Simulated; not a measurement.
# F10K4Sb2, PBEsol: a self-consistent calculation at fixed positions

Program: an electronic-structure code (development build), plane waves with its own PAW datasets. The cell matches entry 1534341 of the Crystallography Open Database, at 0.973 times its volume per atom.

## Input

Lengths are in Å, energies in eV and positions fractional. Keys for the starting density, mixing and convergence are left out.

```yaml
crystal:
  lattice:
    - [6.187887, 0.0, 0.0]
    - [3.093943, -6.773575, 0.0]
    - [0.0, 0.0, -6.432667]
  atoms:
    - { symbol: F, position: [0.333, 0.778, 0.028] }
    - { symbol: F, position: [0.667, 0.222, 0.528] }
    - { symbol: F, position: [0.111, 0.222, 0.972] }
    - { symbol: F, position: [0.889, 0.778, 0.472] }
    - { symbol: F, position: [0.667, 0.222, 0.972] }
    - { symbol: F, position: [0.333, 0.778, 0.472] }
    - { symbol: F, position: [0.889, 0.778, 0.028] }
    - { symbol: F, position: [0.111, 0.222, 0.528] }
    - { symbol: K, position: [0.578, 0.844, 0.75] }
    - { symbol: K, position: [0.422, 0.156, 0.25] }
    - { symbol: K, position: [0.25, 0.5, 0.75] }
    - { symbol: K, position: [0.75, 0.5, 0.25] }
    - { symbol: Sb, position: [0.911, 0.178, 0.75] }
    - { symbol: Sb, position: [0.089, 0.822, 0.25] }
    - { symbol: F, position: [0.759, 0.482, 0.75] }
    - { symbol: F, position: [0.241, 0.518, 0.25] }
kpoints:
  mp_grid: { grid: [3, 3, 3], shift: [0.0, 0.5, 0.0] }
magnetization:
  spin_polarized: false
scf:
  occupations: { method: methfessel_paxton, width: 0.05 }
  lower_state_search: "off"
hamiltonian:
  pseudopotentials: { kind: paw }
  xc: pbesol
basis:
  ecutwfc: 420
```

## Result

- Free energy: -26897.8564 eV per cell, -1681.1160 eV per atom (its zero depends on the PAW datasets)
- Energy extrapolated to zero smearing: -26897.8564 eV per cell
- Valence electrons: 136
- k-points at the start of the run: 8
- Spin: not polarised

Electrons near each atom are the smooth valence density's integral over a sphere (radii in Å: F 0.96, K 1.40, Sb 1.40). The spheres may overlap, only waves up to 11 Å⁻¹ are summed, and the values aren't ionic charges.

| Atom | Electrons |
|---|---|
| F 1 | 6.73 |
| F 2 | 6.73 |
| F 3 | 6.73 |
| F 4 | 6.73 |
| F 5 | 6.73 |
| F 6 | 6.73 |
| F 7 | 6.73 |
| F 8 | 6.73 |
| K 9 | 7.90 |
| K 10 | 7.90 |
| K 11 | 7.80 |
| K 12 | 7.80 |
| Sb 13 | 13.51 |
| Sb 14 | 13.51 |
| F 15 | 6.70 |
| F 16 | 6.70 |

Long-wave Fourier components of the smooth valence density, as its integral over the cell times exp(-iG·r), in electrons:

| h k l | d, Å | Re | Im |
|---|---|---|---|
| 0 1 0 | 6.774 | 0.71 | 0.00 |
| 1 0 0 | 5.628 | 15.9 | 0.00 |
| 1 1 0 | 5.628 | 15.9 | 0.00 |
| 0 1 1 | 4.664 | 19.4 | 0.00 |
| 0 1 -1 | 4.664 | -19.4 | 0.00 |
| 1 0 1 | 4.236 | -18.2 | 0.00 |
| 1 0 -1 | 4.236 | 18.2 | 0.00 |
| 1 1 1 | 4.236 | 18.2 | 0.00 |
| 1 1 -1 | 4.236 | -18.2 | 0.00 |
| 1 -1 0 | 3.648 | -9.09 | 0.00 |
| 1 2 0 | 3.648 | -9.09 | 0.00 |
| 0 2 0 | 3.387 | -36.9 | 0.00 |
| 0 0 2 | 3.216 | -8.52 | 0.00 |
| 1 -1 1 | 3.173 | -29.4 | 0.00 |

This state isn't known to be the ground state.
